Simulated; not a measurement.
# As2Zn2O6, r2SCAN: a self-consistent calculation at fixed positions

Program: an electronic-structure code (development build), plane waves with its own PAW datasets. The cell is a known structure type with other elements put in, at an estimated volume. It was generated, and needn't be a real material.

## Input

Lengths are in Å, energies in eV and positions fractional. Keys for the starting density, mixing and convergence are left out.

```yaml
crystal:
  lattice:
    - [2.44056, 4.227174, 0.0]
    - [-2.44056, 4.227174, 0.0]
    - [0.0, -2.818116, 4.808705]
  atoms:
    - { symbol: As, position: [0.3386, 0.3386, 0.0158] }
    - { symbol: As, position: [0.6614, 0.6614, 0.9842] }
    - { symbol: Zn, position: [0.139, 0.139, 0.417] }
    - { symbol: Zn, position: [0.861, 0.861, 0.583] }
    - { symbol: O, position: [0.2987, 0.5477, 0.7821] }
    - { symbol: O, position: [0.9357, 0.2987, 0.7821] }
    - { symbol: O, position: [0.5477, 0.9357, 0.7821] }
    - { symbol: O, position: [0.7013, 0.4523, 0.2179] }
    - { symbol: O, position: [0.0643, 0.7013, 0.2179] }
    - { symbol: O, position: [0.4523, 0.0643, 0.2179] }
kpoints:
  mp_grid: { grid: [5, 5, 4], shift: [0.5, 0.5, 0.5] }
magnetization:
  spin_polarized: false
scf:
  occupations: { method: fermi_dirac }
  lower_state_search: "off"
hamiltonian:
  pseudopotentials: { kind: paw }
  xc: r2scan
basis:
  ecutwfc: 500
```

## Result

- Free energy: -19785.5493 eV per cell, -1978.5549 eV per atom (its zero depends on the PAW datasets)
- Energy extrapolated to zero smearing: -19785.4694 eV per cell
- Valence electrons: 90
- k-points at the start of the run: 50
- Spin: not polarised

Electrons near each atom are the smooth valence density's integral over a sphere (radii in Å: As 1.40, Zn 1.40, O 0.95). The spheres may overlap, only waves up to 11 Å⁻¹ are summed, and the values aren't ionic charges.

| Atom | Electrons |
|---|---|
| As 1 | 16.00 |
| As 2 | 16.00 |
| Zn 3 | 11.36 |
| Zn 4 | 11.36 |
| O 5 | 5.85 |
| O 6 | 5.85 |
| O 7 | 5.85 |
| O 8 | 5.85 |
| O 9 | 5.85 |
| O 10 | 5.85 |

Long-wave Fourier components of the smooth valence density, as its integral over the cell times exp(-iG·r), in electrons:

| h k l | d, Å | Re | Im |
|---|---|---|---|
| 0 0 1 | 4.809 | 13.4 | 0.00 |
| 0 1 0 | 4.057 | -3.35 | 0.00 |
| 1 0 0 | 4.057 | -3.35 | 0.00 |
| 1 1 -1 | 4.057 | -3.35 | 0.00 |
| 0 1 -1 | 3.647 | -16.1 | 0.00 |
| 1 0 -1 | 3.647 | -16.1 | 0.00 |
| 1 1 0 | 3.647 | -16.1 | 0.00 |
| 0 1 1 | 2.744 | -24.7 | 0.00 |
| 1 0 1 | 2.744 | -24.7 | 0.00 |
| 1 1 -2 | 2.744 | -24.7 | 0.00 |
| 1 -1 0 | 2.441 | 21.2 | 0.00 |
| 1 2 -1 | 2.441 | 21.2 | 0.00 |
| 2 1 -1 | 2.441 | 21.2 | 0.00 |
| 0 0 2 | 2.404 | 3.27 | 0.00 |

This state isn't known to be the ground state.
